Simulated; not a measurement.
# Re4Si8, PBE +U: a self-consistent calculation at fixed positions

Program: an electronic-structure code (development build), plane waves with its own PAW datasets. The cell is a known structure type with other elements put in, then strained and with its atoms displaced. It was generated, and needn't be a real material.

## Input

Lengths are in Å, energies in eV and positions fractional. Keys for the starting density, mixing and convergence are left out.

```yaml
crystal:
  lattice:
    - [6.059314, 0.018527, 0.01004]
    - [0.009264, 3.024848, 0.000996]
    - [3.042315, 0.011775, 7.652378]
  atoms:
    - { symbol: Re, position: [0.026375, 0.736415, 0.740309], spin: 2.0 }
    - { symbol: Re, position: [0.527309, 0.723876, 0.700088], spin: 2.0 }
    - { symbol: Re, position: [0.491763, 0.343751, 0.279352], spin: 2.0 }
    - { symbol: Re, position: [0.964522, 0.275707, 0.261133], spin: 2.0 }
    - { symbol: Si, position: [0.22136, 0.278834, 0.897654] }
    - { symbol: Si, position: [0.657084, 0.293991, 0.94149] }
    - { symbol: Si, position: [0.306176, 0.691102, 0.09809] }
    - { symbol: Si, position: [0.831585, 0.707947, 0.115813] }
    - { symbol: Si, position: [0.15566, 0.805333, 0.449743] }
    - { symbol: Si, position: [0.676826, 0.728175, 0.39816] }
    - { symbol: Si, position: [0.308737, 0.205037, 0.611314] }
    - { symbol: Si, position: [0.835304, 0.240607, 0.598343] }
kpoints:
  mp_grid: { grid: [3, 6, 3], shift: [0.5, 0.5, 0.0] }
magnetization:
  spin_polarized: true
scf:
  occupations: { method: fermi_dirac }
hamiltonian:
  pseudopotentials: { kind: paw }
  xc: pbe
  hubbard:
    sites: [{ species: Re, l: d, u_eff: 3.13 }]
    projectors: all-electron-ortho-atomic
basis:
  ecutwfc: 420
```

## Result

- Free energy: -48536.6945 eV per cell, -4044.7245 eV per atom (its zero depends on the PAW datasets)
- Energy extrapolated to zero smearing: -48536.6127 eV per cell
- Valence electrons: 92
- k-points at the start of the run: 27
- Spin: collinear, with every site's spin moment under 0.01 μB

Electrons near each atom are the smooth valence density's integral over a sphere (radii in Å: Re 1.40, Si 1.40). The spheres may overlap, only waves up to 11 Å⁻¹ are summed, and the values aren't ionic charges.

| Atom | Electrons |
|---|---|
| Re 1 | 14.69 |
| Re 2 | 14.75 |
| Re 3 | 14.65 |
| Re 4 | 14.80 |
| Si 5 | 4.28 |
| Si 6 | 3.80 |
| Si 7 | 4.14 |
| Si 8 | 4.85 |
| Si 9 | 4.54 |
| Si 10 | 5.49 |
| Si 11 | 5.33 |
| Si 12 | 4.66 |

Long-wave Fourier components of the smooth valence density, as the integral over the cell of the density times exp(-iG·r), in electrons:

| h k l | d, Å | Re | Im |
|---|---|---|---|
| 0 0 1 | 7.647 | -8.67 | -0.35 |
| 1 0 1 | 5.640 | 7.08 | -0.22 |
| 1 0 0 | 5.627 | -0.26 | 1.60 |
| 1 0 2 | 3.907 | -1.79 | -0.55 |
| 1 0 -1 | 3.895 | -0.64 | -1.08 |
| 0 0 2 | 3.824 | -32.7 | -3.56 |
| 2 0 1 | 3.030 | 4.42 | 0.55 |
| 0 1 0 | 3.025 | -8.98 | 1.34 |
| 2 0 2 | 2.820 | -26.8 | -1.46 |
| 2 0 0 | 2.813 | 25.0 | -0.92 |
| 0 1 1 | 2.813 | -25.2 | 2.63 |
| 0 1 -1 | 2.812 | 25.3 | -5.63 |
| 1 0 3 | 2.734 | -9.64 | -0.52 |
| 1 0 -2 | 2.727 | -2.05 | -2.49 |

This state isn't known to be the ground state.
